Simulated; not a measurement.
# Tl6Tm2, PBE: a self-consistent calculation at fixed positions

Program: an electronic-structure code (development build), plane waves with its own PAW datasets. The cell matches entry 2311054 of the Crystallography Open Database, at 0.994 times its volume per atom.

## Input

Lengths are in Å, energies in eV and positions fractional. Keys for the starting density, mixing and convergence are left out.

```yaml
crystal:
  lattice:
    - [9.29164455, 0.0, 0.0]
    - [0.0, 4.64582227, 0.0]
    - [0.0, 0.0, 4.64582227]
  atoms:
    - { symbol: Tl, position: [0.0, 0.5, 0.5] }
    - { symbol: Tl, position: [0.5, 0.5, 0.5] }
    - { symbol: Tl, position: [0.25, 0.0, 0.5] }
    - { symbol: Tl, position: [0.75, 0.0, 0.5] }
    - { symbol: Tl, position: [0.25, 0.5, 0.0] }
    - { symbol: Tl, position: [0.75, 0.5, 0.0] }
    - { symbol: Tm, position: [0.0, 0.0, 0.0], spin: 2.0 }
    - { symbol: Tm, position: [0.5, 0.0, 0.0], spin: 2.0 }
kpoints:
  mp_grid: { grid: [2, 4, 4], shift: [0.0, 0.0, 0.0] }
magnetization:
  spin_polarized: true
scf:
  occupations: { method: fermi_dirac }
hamiltonian:
  pseudopotentials: { kind: paw }
  xc: pbe
basis:
  ecutwfc: 420
```

## Result

- Free energy: -94489.8377 eV per cell, -11811.2297 eV per atom (its zero depends on the PAW datasets)
- Energy extrapolated to zero smearing: -94489.5831 eV per cell
- Valence electrons: 124
- k-points at the start of the run: 20 (the crystal's symmetry wasn't imposed)
- Spin: collinear
- Total spin moment of the cell: about 2.7 μB

Electrons near each atom are the smooth valence density's integral over a sphere (radii in Å: Tl 1.40, Tm 1.40). The spheres may overlap, only waves up to 11 Å⁻¹ are summed, and the values aren't ionic charges. The spin moments are the program's own, from other spheres that don't overlap.

| Atom | Electrons | Spin moment, μB |
|---|---|---|
| Tl 1 | 11.33 | 0.00 |
| Tl 2 | 11.33 | 0.00 |
| Tl 3 | 11.33 | 0.00 |
| Tl 4 | 11.33 | 0.00 |
| Tl 5 | 11.33 | 0.00 |
| Tl 6 | 11.33 | 0.00 |
| Tm 7 | 20.87 | 1.35 |
| Tm 8 | 20.87 | 1.35 |

Long-wave Fourier components of the smooth valence density, as its integral over the cell times exp(-iG·r), in electrons:

| h k l | d, Å | Re | Im |
|---|---|---|---|
| 2 0 0 | 4.646 | 18.7 | 0.00 |
| 0 0 1 | 4.646 | 18.7 | 0.00 |
| 0 1 0 | 4.646 | 18.7 | 0.00 |
| 2 0 1 | 3.285 | 17.8 | 0.00 |
| 2 0 -1 | 3.285 | 17.8 | 0.00 |
| 2 1 0 | 3.285 | 17.8 | 0.00 |
| 2 -1 0 | 3.285 | 17.8 | 0.00 |
| 0 1 1 | 3.285 | 17.8 | 0.00 |
| 0 1 -1 | 3.285 | 17.8 | 0.00 |
| 2 1 1 | 2.682 | 65.5 | 0.00 |
| 2 1 -1 | 2.682 | 65.5 | 0.00 |
| 2 -1 1 | 2.682 | 65.5 | 0.00 |
| 2 -1 -1 | 2.682 | 65.5 | 0.00 |
| 4 0 0 | 2.323 | 56.0 | 0.00 |

This state isn't known to be the ground state. An open f shell has many self-consistent states, and a run often ends in a higher one.
